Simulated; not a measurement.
# Ru3, PBE: a self-consistent calculation at fixed positions

Program: an electronic-structure code (development build), plane waves with its own PAW datasets. The cell is a crystal's, with a point defect. It was generated, and needn't be a real material.

## Input

Lengths are in Å, energies in eV and positions fractional. Keys for the starting density, mixing and convergence are left out.

```yaml
crystal:
  lattice:
    - [3.927775, 0.011338, 0.005255]
    - [0.011338, 3.833185, 0.002115]
    - [0.005255, 0.002115, 3.925605]
  atoms:
    - { symbol: Ru, position: [0.066922, 0.58332, 0.499603] }
    - { symbol: Ru, position: [0.515403, 0.946399, 0.491884] }
    - { symbol: Ru, position: [0.514633, 0.564115, 0.98636] }
kpoints:
  mp_grid: { grid: [5, 5, 5], shift: [0.5, 0.0, 0.5] }
magnetization:
  spin_polarized: false
scf:
  occupations: { method: fermi_dirac }
  lower_state_search: "off"
hamiltonian:
  pseudopotentials: { kind: paw }
  xc: pbe
basis:
  ecutwfc: 420
```

## Result

- Free energy: -17631.9531 eV per cell, -5877.3177 eV per atom (its zero depends on the PAW datasets)
- Energy extrapolated to zero smearing: -17631.8607 eV per cell
- Valence electrons: 48
- k-points at the start of the run: 63
- Spin: not polarised

Electrons near each atom are the smooth valence density's integral over a sphere (radii in Å: Ru 1.40). The spheres may overlap, only waves up to 11 Å⁻¹ are summed, and the values aren't ionic charges.

| Atom | Electrons |
|---|---|
| Ru 1 | 15.17 |
| Ru 2 | 15.30 |
| Ru 3 | 15.08 |

Long-wave Fourier components of the smooth valence density, as its integral over the cell times exp(-iG·r), in electrons:

| h k l | d, Å | Re | Im |
|---|---|---|---|
| 1 0 0 | 3.928 | -12.6 | -2.63 |
| 0 0 1 | 3.926 | -11.6 | 0.39 |
| 0 1 0 | 3.833 | -9.68 | 14.2 |
| 1 0 1 | 2.780 | -8.09 | 3.30 |
| 1 0 -1 | 2.773 | -7.98 | 3.95 |
| 1 1 0 | 2.751 | -5.91 | 0.77 |
| 0 1 1 | 2.744 | -8.78 | -5.08 |
| 0 1 -1 | 2.741 | -8.51 | -2.88 |
| 1 -1 0 | 2.735 | -8.18 | 5.61 |
| 1 1 1 | 2.256 | 17.0 | -6.39 |
| 1 1 -1 | 2.250 | 16.5 | -8.10 |
| 1 -1 1 | 2.245 | 19.6 | 0.89 |
| 1 -1 -1 | 2.243 | 19.6 | -0.90 |
| 2 0 0 | 1.964 | 14.7 | -6.30 |

This state isn't known to be the ground state.
